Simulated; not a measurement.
# Cs2Ho2Zn2Te6, LDA: a self-consistent calculation at fixed positions

Program: an electronic-structure code (development build), plane waves with its own PAW datasets. The cell is a slab in vacuum. It was generated, and needn't be a real material.

## Input

Lengths are in Å, energies in eV and positions fractional. Keys for the starting density, mixing and convergence are left out.

```yaml
crystal:
  lattice:
    - [4.534626, 0.0, 0.0]
    - [-0.497703, -11.232736, 0.0]
    - [0.0, 0.0, 20.772326]
  atoms:
    - { symbol: Cs, position: [0.815189, 0.74611, 0.055466] }
    - { symbol: Cs, position: [0.304748, 0.239766, 0.050162] }
    - { symbol: Ho, position: [0.307703, 0.000932, 0.254821] }
    - { symbol: Ho, position: [0.313709, 0.490393, 0.261057] }
    - { symbol: Zn, position: [0.805087, 0.744983, 0.289593] }
    - { symbol: Zn, position: [0.852806, 0.253327, 0.230606] }
    - { symbol: Te, position: [0.797528, 0.942236, 0.364767] }
    - { symbol: Te, position: [0.80245, 0.448464, 0.159537] }
    - { symbol: Te, position: [0.797281, 0.048645, 0.170412] }
    - { symbol: Te, position: [0.751626, 0.545217, 0.365099] }
    - { symbol: Te, position: [0.295242, 0.753274, 0.21405] }
    - { symbol: Te, position: [0.314031, 0.251575, 0.301757] }
kpoints:
  mp_grid: { grid: [4, 2, 1], shift: [0.0, 0.5, 0.0] }
magnetization:
  spin_polarized: false
scf:
  occupations: { method: fermi_dirac }
  lower_state_search: "off"
hamiltonian:
  pseudopotentials: { kind: paw }
  xc: lda
basis:
  ecutwfc: 420
```

## Result

- Free energy: -80669.2600 eV per cell, -6722.4383 eV per atom (its zero depends on the PAW datasets)
- Energy extrapolated to zero smearing: -80668.5306 eV per cell
- Valence electrons: 180
- k-points at the start of the run: 4
- Spin: not polarised

Electrons near each atom are the smooth valence density's integral over a sphere (radii in Å: Cs 1.40, Ho 1.40, Zn 1.40, Te 1.40). The spheres may overlap, only waves up to 11 Å⁻¹ are summed, and the values aren't ionic charges.

| Atom | Electrons |
|---|---|
| Cs 1 | 6.66 |
| Cs 2 | 6.66 |
| Ho 3 | 18.99 |
| Ho 4 | 18.96 |
| Zn 5 | 11.13 |
| Zn 6 | 11.27 |
| Te 7 | 14.04 |
| Te 8 | 14.18 |
| Te 9 | 14.25 |
| Te 10 | 14.07 |
| Te 11 | 14.21 |
| Te 12 | 14.24 |

Long-wave Fourier components of the smooth valence density, as the integral over the cell of the density times exp(-iG·r), in electrons:

| h k l | d, Å | Re | Im |
|---|---|---|---|
| 0 0 1 | 20.772 | 6.31 | -152 |
| 0 1 0 | 11.233 | -0.40 | -1.06 |
| 0 0 2 | 10.386 | -92.9 | 2.69 |
| 0 1 1 | 9.881 | -1.07 | -7.25 |
| 0 1 -1 | 9.881 | 2.47 | -7.17 |
| 0 1 2 | 7.626 | -10.8 | 2.11 |
| 0 1 -2 | 7.626 | 8.19 | 5.10 |
| 0 0 3 | 6.924 | 14.4 | 45.7 |
| 0 1 3 | 5.894 | 2.42 | 8.82 |
| 0 1 -3 | 5.894 | -8.00 | 3.23 |
| 0 2 0 | 5.616 | 18.8 | 3.58 |
| 0 2 1 | 5.422 | -10.1 | -21.2 |
| 0 2 -1 | 5.422 | -17.1 | 18.5 |
| 0 0 4 | 5.193 | 24.0 | -9.25 |

This state isn't known to be the ground state. Spin polarisation was switched off, and a magnetic state may lie much lower.
